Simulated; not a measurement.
# Cs3Cl6Sc, PBE: a self-consistent calculation at fixed positions

Program: an electronic-structure code (development build), plane waves with its own PAW datasets. The cell matches entry 7700432 of the Crystallography Open Database, at 1.011 times its volume per atom.

## Input

Lengths are in Å, energies in eV and positions fractional. Keys for the starting density, mixing and convergence are left out.

```yaml
crystal:
  lattice:
    - [0.0, 5.583457, 5.583457]
    - [5.583457, 0.0, 5.583457]
    - [5.583457, 5.583457, 0.0]
  atoms:
    - { symbol: Cs, position: [0.25, 0.25, 0.25] }
    - { symbol: Cs, position: [0.75, 0.75, 0.75] }
    - { symbol: Cs, position: [0.5, 0.5, 0.5] }
    - { symbol: Cl, position: [0.238, 0.762, 0.762] }
    - { symbol: Cl, position: [0.762, 0.238, 0.762] }
    - { symbol: Cl, position: [0.762, 0.238, 0.238] }
    - { symbol: Cl, position: [0.238, 0.762, 0.238] }
    - { symbol: Cl, position: [0.762, 0.762, 0.238] }
    - { symbol: Cl, position: [0.238, 0.238, 0.762] }
    - { symbol: Sc, position: [0.0, 0.0, 0.0] }
kpoints:
  mp_grid: { grid: [3, 3, 3], shift: [0.0, 0.0, 0.0] }
magnetization:
  spin_polarized: false
scf:
  occupations: { method: gaussian, width: 0.0385 }
  lower_state_search: "off"
hamiltonian:
  pseudopotentials: { kind: paw }
  xc: pbe
basis:
  ecutwfc: 420
```

## Result

- Free energy: -25644.4442 eV per cell, -2564.4444 eV per atom (its zero depends on the PAW datasets)
- Energy extrapolated to zero smearing: -25644.4442 eV per cell
- Valence electrons: 80
- k-points at the start of the run: 4
- Spin: not polarised

Electrons near each atom are the smooth valence density's integral over a sphere (radii in Å: Cs 1.40, Cl 1.28, Sc 1.40). The spheres may overlap, only waves up to 11 Å⁻¹ are summed, and the values aren't ionic charges.

| Atom | Electrons |
|---|---|
| Cs 1 | 6.67 |
| Cs 2 | 6.67 |
| Cs 3 | 6.83 |
| Cl 4 | 6.22 |
| Cl 5 | 6.22 |
| Cl 6 | 6.22 |
| Cl 7 | 6.22 |
| Cl 8 | 6.22 |
| Cl 9 | 6.22 |
| Sc 10 | 9.23 |

Long-wave Fourier components of the smooth valence density, as its integral over the cell times exp(-iG·r), in electrons:

| h k l | d, Å | Re | Im |
|---|---|---|---|
| 0 0 1 | 6.447 | 5.15 | 0.00 |
| 0 1 0 | 6.447 | 5.15 | 0.00 |
| 1 0 0 | 6.447 | 5.15 | 0.00 |
| 1 1 1 | 6.447 | 5.15 | 0.00 |
| 0 1 1 | 5.583 | 14.5 | 0.00 |
| 1 0 1 | 5.583 | 14.5 | 0.00 |
| 1 1 0 | 5.583 | 14.5 | 0.00 |
| 1 2 1 | 3.948 | 11.9 | 0.00 |
| 2 1 1 | 3.948 | 11.9 | 0.00 |
| 0 1 -1 | 3.948 | 11.9 | 0.00 |
| 1 0 -1 | 3.948 | 11.9 | 0.00 |
| 1 1 2 | 3.948 | 11.9 | 0.00 |
| 1 -1 0 | 3.948 | 11.9 | 0.00 |
| 0 1 2 | 3.367 | 2.37 | 0.00 |

This state isn't known to be the ground state.
